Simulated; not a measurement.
# Tl4I4S4, a composed functional: a self-consistent calculation at fixed positions

Program: an electronic-structure code (development build), plane waves with its own PAW datasets. The cell is a known structure type with other elements put in, at an estimated volume. It was generated, and needn't be a real material.

## Input

Lengths are in Å, energies in eV and positions fractional. Keys for the starting density, mixing and convergence are left out.

```yaml
crystal:
  lattice:
    - [8.351646, 0.0, 0.0]
    - [0.0, 10.020001, 0.0]
    - [0.0, 0.0, 4.086976]
  atoms:
    - { symbol: Tl, position: [0.13, 0.127, 0.25] }
    - { symbol: Tl, position: [0.87, 0.873, 0.75] }
    - { symbol: Tl, position: [0.63, 0.373, 0.25] }
    - { symbol: Tl, position: [0.37, 0.627, 0.75] }
    - { symbol: I, position: [0.48, 0.82, 0.25] }
    - { symbol: I, position: [0.52, 0.18, 0.75] }
    - { symbol: I, position: [0.98, 0.68, 0.25] }
    - { symbol: I, position: [0.02, 0.32, 0.75] }
    - { symbol: S, position: [0.825, 0.04, 0.25] }
    - { symbol: S, position: [0.175, 0.96, 0.75] }
    - { symbol: S, position: [0.325, 0.46, 0.25] }
    - { symbol: S, position: [0.675, 0.54, 0.75] }
kpoints:
  mp_grid: { grid: [2, 2, 5], shift: [0.0, 0.5, 0.5] }
magnetization:
  spin_polarized: false
scf:
  occupations: { method: fermi_dirac }
  lower_state_search: "off"
hamiltonian:
  pseudopotentials: { kind: paw }
  xc:
    exchange: { pbe: { weight: 1.0, kappa: 0.734, mu: 0.2012 } }
    correlation: lda
basis:
  ecutwfc: 420
```

## Result

- Free energy: -79907.1221 eV per cell, -6658.9268 eV per atom (its zero depends on the PAW datasets)
- Energy extrapolated to zero smearing: -79907.0587 eV per cell
- Valence electrons: 144
- k-points at the start of the run: 6
- Spin: not polarised

Electrons near each atom are the smooth valence density's integral over a sphere (radii in Å: Tl 1.40, I 1.40, S 1.32). The spheres may overlap, only waves up to 11 Å⁻¹ are summed, and the values aren't ionic charges.

| Atom | Electrons |
|---|---|
| Tl 1 | 11.24 |
| Tl 2 | 11.24 |
| Tl 3 | 11.24 |
| Tl 4 | 11.24 |
| I 5 | 15.10 |
| I 6 | 15.10 |
| I 7 | 15.10 |
| I 8 | 15.10 |
| S 9 | 5.23 |
| S 10 | 5.23 |
| S 11 | 5.23 |
| S 12 | 5.23 |

Long-wave Fourier components of the smooth valence density, as its integral over the cell times exp(-iG·r), in electrons:

| h k l | d, Å | Re | Im |
|---|---|---|---|
| 1 1 0 | 6.415 | 4.71 | 0.00 |
| 1 -1 0 | 6.415 | 4.71 | 0.00 |
| 0 2 0 | 5.010 | -20.3 | 0.00 |
| 1 2 0 | 4.296 | -14.7 | 0.00 |
| 1 -2 0 | 4.296 | 14.7 | 0.00 |
| 2 0 0 | 4.176 | 37.6 | 0.00 |
| 2 1 0 | 3.854 | -32.5 | 0.00 |
| 2 -1 0 | 3.854 | 32.5 | 0.00 |
| 0 1 1 | 3.784 | 15.8 | 0.00 |
| 0 1 -1 | 3.784 | -15.8 | 0.00 |
| 1 1 1 | 3.447 | -7.06 | 0.00 |
| 1 1 -1 | 3.447 | 7.06 | 0.00 |
| 1 -1 1 | 3.447 | -7.06 | 0.00 |
| 1 -1 -1 | 3.447 | 7.06 | 0.00 |

This state isn't known to be the ground state.
